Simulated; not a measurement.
# Os4S8, a composed functional: a self-consistent calculation at fixed positions

Program: an electronic-structure code (development build), plane waves with its own PAW datasets. The cell is disordered. It was generated, and needn't be a real material.

## Input

Lengths are in Å, energies in eV and positions fractional. Keys for the starting density, mixing and convergence are left out.

```yaml
crystal:
  lattice:
    - [6.707794, 0.323924, 0.447243]
    - [0.348021, 5.717784, -0.166647]
    - [0.191238, 0.575677, 5.136944]
  atoms:
    - { symbol: Os, position: [0.947316, 0.303299, 0.26096] }
    - { symbol: Os, position: [0.610051, 0.052268, 0.473684] }
    - { symbol: Os, position: [0.681308, 0.61278, 0.9523] }
    - { symbol: Os, position: [0.339796, 0.449014, 0.278482] }
    - { symbol: S, position: [0.782647, 0.041562, 0.966115] }
    - { symbol: S, position: [0.425844, 0.124197, 0.940137] }
    - { symbol: S, position: [0.321722, 0.685725, 0.698684] }
    - { symbol: S, position: [0.253349, 0.98793, 0.341896] }
    - { symbol: S, position: [0.053739, 0.717579, 0.043487] }
    - { symbol: S, position: [0.028157, 0.490101, 0.683914] }
    - { symbol: S, position: [0.650782, 0.591419, 0.460223] }
    - { symbol: S, position: [0.119003, 0.0659, 0.775137] }
kpoints:
  mp_grid: { grid: [3, 3, 4], shift: [0.5, 0.0, 0.5] }
magnetization:
  spin_polarized: false
scf:
  occupations: { method: fermi_dirac }
  lower_state_search: "off"
hamiltonian:
  pseudopotentials: { kind: paw }
  xc: { exchange: r2scan, correlation: pbesol }
basis:
  ecutwfc: 500
```

## Result

- Free energy: -52893.0941 eV per cell, -4407.7578 eV per atom (its zero depends on the PAW datasets)
- Energy extrapolated to zero smearing: -52892.9046 eV per cell
- Valence electrons: 112
- k-points at the start of the run: 18
- Spin: not polarised

Electrons near each atom are the smooth valence density's integral over a sphere (radii in Å: Os 1.40, S 1.32). The spheres may overlap, only waves up to 11 Å⁻¹ are summed, and the values aren't ionic charges.

| Atom | Electrons |
|---|---|
| Os 1 | 14.59 |
| Os 2 | 14.48 |
| Os 3 | 14.54 |
| Os 4 | 14.57 |
| S 5 | 5.37 |
| S 6 | 5.35 |
| S 7 | 5.42 |
| S 8 | 5.38 |
| S 9 | 5.46 |
| S 10 | 5.39 |
| S 11 | 5.40 |
| S 12 | 5.44 |

Long-wave Fourier components of the smooth valence density, as the integral over the cell of the density times exp(-iG·r), in electrons:

| h k l | d, Å | Re | Im |
|---|---|---|---|
| 1 0 0 | 6.659 | -6.29 | 5.74 |
| 0 1 0 | 5.683 | -9.30 | -7.46 |
| 0 0 1 | 5.128 | -0.10 | -14.8 |
| 1 1 0 | 4.549 | -6.29 | -4.31 |
| 1 0 1 | 4.275 | 3.00 | 3.53 |
| 1 -1 0 | 4.127 | -1.35 | 10.1 |
| 0 1 1 | 3.955 | -23.7 | 17.1 |
| 1 0 -1 | 3.880 | 11.1 | 6.54 |
| 0 1 -1 | 3.675 | 6.90 | 0.78 |
| 1 1 1 | 3.641 | 4.66 | -10.7 |
| 2 0 0 | 3.329 | -2.32 | -4.74 |
| 1 -1 1 | 3.228 | 24.6 | -8.82 |
| 1 1 -1 | 3.206 | -1.55 | -6.31 |
| 1 -1 -1 | 3.202 | 2.97 | -10.0 |

This state isn't known to be the ground state.
